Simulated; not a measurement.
# AuSc, RPBE: a self-consistent calculation at fixed positions

Program: an electronic-structure code (development build), plane waves with its own PAW datasets. The cell is a known structure type with other elements put in, at an estimated volume. It was generated, and needn't be a real material.

## Input

Lengths are in Å, energies in eV and positions fractional. Keys for the starting density, mixing and convergence are left out.

```yaml
crystal:
  lattice:
    - [3.411433, 0.0, 0.0]
    - [0.0, 3.411433, 0.0]
    - [0.0, 0.0, 3.411433]
  atoms:
    - { symbol: Au, position: [0.0, 0.0, 0.0] }
    - { symbol: Sc, position: [0.5, 0.5, 0.5] }
kpoints:
  mp_grid: { grid: [5, 5, 5], shift: [0.5, 0.5, 0.5] }
magnetization:
  spin_polarized: false
scf:
  occupations: { method: fermi_dirac, width: 0.0519 }
  lower_state_search: "off"
hamiltonian:
  pseudopotentials: { kind: paw }
  xc: rpbe
basis:
  ecutwfc: 420
```

## Result

- Free energy: -15305.1628 eV per cell, -7652.5814 eV per atom (its zero depends on the PAW datasets)
- Energy extrapolated to zero smearing: -15305.1496 eV per cell
- Valence electrons: 30
- k-points at the start of the run: 10
- Spin: not polarised

Electrons near each atom are the smooth valence density's integral over a sphere (radii in Å: Au 1.40, Sc 1.40). The spheres may overlap, only waves up to 11 Å⁻¹ are summed, and the values aren't ionic charges.

| Atom | Electrons |
|---|---|
| Au 1 | 17.92 |
| Sc 2 | 9.47 |

Long-wave Fourier components of the smooth valence density, as its integral over the cell times exp(-iG·r), in electrons:

| h k l | d, Å | Re | Im |
|---|---|---|---|
| 0 0 1 | 3.411 | 6.05 | 0.00 |
| 0 1 0 | 3.411 | 6.05 | 0.00 |
| 1 0 0 | 3.411 | 6.05 | 0.00 |
| 0 1 1 | 2.412 | 14.3 | 0.00 |
| 0 1 -1 | 2.412 | 14.3 | 0.00 |
| 1 0 1 | 2.412 | 14.3 | 0.00 |
| 1 0 -1 | 2.412 | 14.3 | 0.00 |
| 1 1 0 | 2.412 | 14.3 | 0.00 |
| 1 -1 0 | 2.412 | 14.3 | 0.00 |
| 1 1 1 | 1.970 | 2.74 | 0.00 |
| 1 1 -1 | 1.970 | 2.74 | 0.00 |
| 1 -1 1 | 1.970 | 2.74 | 0.00 |
| 1 -1 -1 | 1.970 | 2.74 | 0.00 |
| 0 0 2 | 1.706 | 8.29 | 0.00 |

This state isn't known to be the ground state.
